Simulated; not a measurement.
# ClBi2Ga4Yb, r2SCAN: a self-consistent calculation at fixed positions

Program: an electronic-structure code (development build), plane waves with its own PAW datasets. The cell is a known structure type with other elements put in, then strained and with its atoms displaced. It was generated, and needn't be a real material.

## Input

Lengths are in Å, energies in eV and positions fractional. Keys for the starting density, mixing and convergence are left out.

```yaml
crystal:
  lattice:
    - [4.145795, -0.052722, -0.011916]
    - [-0.052722, 4.06178, -0.034359]
    - [-0.027573, -0.079507, 9.820266]
  atoms:
    - { symbol: Cl, position: [0.970144, 0.996194, 0.488352] }
    - { symbol: Bi, position: [0.485299, 0.520183, 0.713083] }
    - { symbol: Bi, position: [0.496622, 0.520181, 0.277389] }
    - { symbol: Ga, position: [0.489759, 0.991131, 0.842201] }
    - { symbol: Ga, position: [0.005325, 0.504995, 0.843583] }
    - { symbol: Ga, position: [0.515559, 0.001346, 0.161995] }
    - { symbol: Ga, position: [0.006474, 0.493307, 0.146362] }
    - { symbol: Yb, position: [0.000203, 0.010988, 0.013268] }
kpoints:
  mp_grid: { grid: [4, 5, 2], shift: [0.0, 0.0, 0.0] }
magnetization:
  spin_polarized: false
scf:
  occupations: { method: fermi_dirac }
  lower_state_search: standard
hamiltonian:
  pseudopotentials: { kind: paw }
  xc: r2scan
basis:
  ecutwfc: 500
```

## Result

- Free energy: -54863.9331 eV per cell, -6857.9916 eV per atom (its zero depends on the PAW datasets)
- Energy extrapolated to zero smearing: -54863.8518 eV per cell
- Valence electrons: 113
- k-points at the start of the run: 22
- Spin: not polarised

Electrons near each atom are the smooth valence density's integral over a sphere (radii in Å: Cl 1.28, Bi 1.40, Ga 1.40, Yb 1.40). The spheres may overlap, only waves up to 11 Å⁻¹ are summed, and the values aren't ionic charges.

| Atom | Electrons |
|---|---|
| Cl 1 | 6.16 |
| Bi 2 | 13.27 |
| Bi 3 | 13.27 |
| Ga 4 | 12.62 |
| Ga 5 | 12.57 |
| Ga 6 | 12.83 |
| Ga 7 | 12.77 |
| Yb 8 | 22.86 |

Long-wave Fourier components of the smooth valence density, as its integral over the cell times exp(-iG·r), in electrons:

| h k l | d, Å | Re | Im |
|---|---|---|---|
| 0 0 1 | 9.819 | 38.5 | -2.27 |
| 0 0 2 | 4.910 | -11.8 | -4.07 |
| 1 0 0 | 4.145 | 3.66 | -0.69 |
| 0 1 0 | 4.060 | 3.81 | 1.73 |
| 1 0 -1 | 3.827 | 16.8 | 0.33 |
| 1 0 1 | 3.810 | 20.9 | -2.18 |
| 0 1 -1 | 3.775 | 18.0 | 0.64 |
| 0 1 1 | 3.730 | 15.5 | -4.00 |
| 0 0 3 | 3.273 | -14.5 | -5.28 |
| 1 0 -2 | 3.176 | 36.8 | 3.59 |
| 1 0 2 | 3.158 | 38.4 | -0.39 |
| 0 1 -2 | 3.155 | 35.0 | -2.41 |
| 0 1 2 | 3.104 | 31.9 | -3.92 |
| 1 -1 0 | 2.939 | -1.19 | 5.98 |

This state isn't known to be the ground state.
